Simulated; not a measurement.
# Pr6In2NB, a composed functional +U: a self-consistent calculation at fixed positions

Program: an electronic-structure code (development build), plane waves with its own PAW datasets. The cell is a crystal's, with a point defect. It was generated, and needn't be a real material.

## Input

Lengths are in Å, energies in eV and positions fractional. Keys for the starting density, mixing and convergence are left out.

```yaml
crystal:
  lattice:
    - [9.911266, 0.087907, 0.155616]
    - [0.043954, 4.998012, -0.068787]
    - [0.077808, -0.068787, 5.115862]
  atoms:
    - { symbol: Pr, position: [0.266145, 0.527934, 0.921842] }
    - { symbol: Pr, position: [0.707075, 0.546128, 0.968095] }
    - { symbol: Pr, position: [0.994012, 0.534501, 0.483883] }
    - { symbol: Pr, position: [0.494626, 0.519851, 0.507314] }
    - { symbol: Pr, position: [0.260648, 0.972782, 0.486886] }
    - { symbol: Pr, position: [0.759921, 0.059107, 0.514633] }
    - { symbol: In, position: [0.980754, 0.022412, 0.009792] }
    - { symbol: In, position: [0.509299, 0.97851, 0.969209] }
    - { symbol: "N", position: [0.236318, 0.476675, 0.490028] }
    - { symbol: B, position: [0.767888, 0.507019, 0.502404] }
kpoints:
  mp_grid: { grid: [2, 4, 4], shift: [0.5, 0.5, 0.0] }
magnetization:
  spin_polarized: false
scf:
  occupations: { method: fermi_dirac }
hamiltonian:
  pseudopotentials: { kind: paw }
  xc: { exchange: r2scan, correlation: pbesol }
  hubbard:
    projectors: all-electron-ortho-atomic
    sites: [{ species: Pr, l: f, u_eff: 5.99 }]
basis:
  ecutwfc: 500
```

## Result

- Free energy: -53529.0899 eV per cell, -5352.9090 eV per atom (its zero depends on the PAW datasets)
- Energy extrapolated to zero smearing: -53529.0067 eV per cell
- Valence electrons: 112
- k-points at the start of the run: 16
- Spin: not polarised

Electrons near each atom are the smooth valence density's integral over a sphere (radii in Å: Pr 1.40, In 1.40, N 1.02, B 1.15). The spheres may overlap, only waves up to 11 Å⁻¹ are summed, and the values aren't ionic charges.

| Atom | Electrons |
|---|---|
| Pr 1 | 10.53 |
| Pr 2 | 10.55 |
| Pr 3 | 10.56 |
| Pr 4 | 10.53 |
| Pr 5 | 10.44 |
| Pr 6 | 10.59 |
| In 7 | 11.47 |
| In 8 | 11.63 |
| N 9 | 4.93 |
| B 10 | 3.09 |

Eigenvalues of the Hubbard occupation matrices (for one spin):

- Pr 1 4f: 0.00 0.00 0.01 0.01 0.01 0.02 0.99
- Pr 2 4f: 0.00 0.00 0.00 0.01 0.01 0.01 0.99
- Pr 3 4f: 0.00 0.00 0.00 0.01 0.01 0.02 0.99
- Pr 4 4f: 0.00 0.00 0.01 0.01 0.01 0.02 0.99
- Pr 5 4f: 0.00 0.00 0.00 0.01 0.01 0.02 0.99
- Pr 6 4f: 0.00 0.00 0.00 0.01 0.01 0.01 0.98

Long-wave Fourier components of the smooth valence density, as its integral over the cell times exp(-iG·r), in electrons:

| h k l | d, Å | Re | Im |
|---|---|---|---|
| 1 0 0 | 9.906 | -3.72 | -0.07 |
| 0 0 1 | 5.112 | -5.76 | 7.09 |
| 0 1 0 | 4.996 | -4.41 | 4.95 |
| 2 0 0 | 4.953 | -2.86 | 1.90 |
| 1 0 1 | 4.602 | -2.96 | -0.38 |
| 1 1 0 | 4.494 | 5.46 | 0.58 |
| 1 0 -1 | 4.486 | -4.08 | 8.93 |
| 1 -1 0 | 4.428 | -0.64 | 6.81 |
| 0 1 -1 | 3.624 | 12.0 | 5.38 |
| 2 0 1 | 3.614 | 11.4 | -7.26 |
| 2 1 0 | 3.550 | 9.53 | 5.33 |
| 0 1 1 | 3.525 | 10.0 | -0.37 |
| 2 0 -1 | 3.503 | 10.6 | -0.15 |
| 2 -1 0 | 3.486 | 7.41 | 2.61 |

This state isn't known to be the ground state.
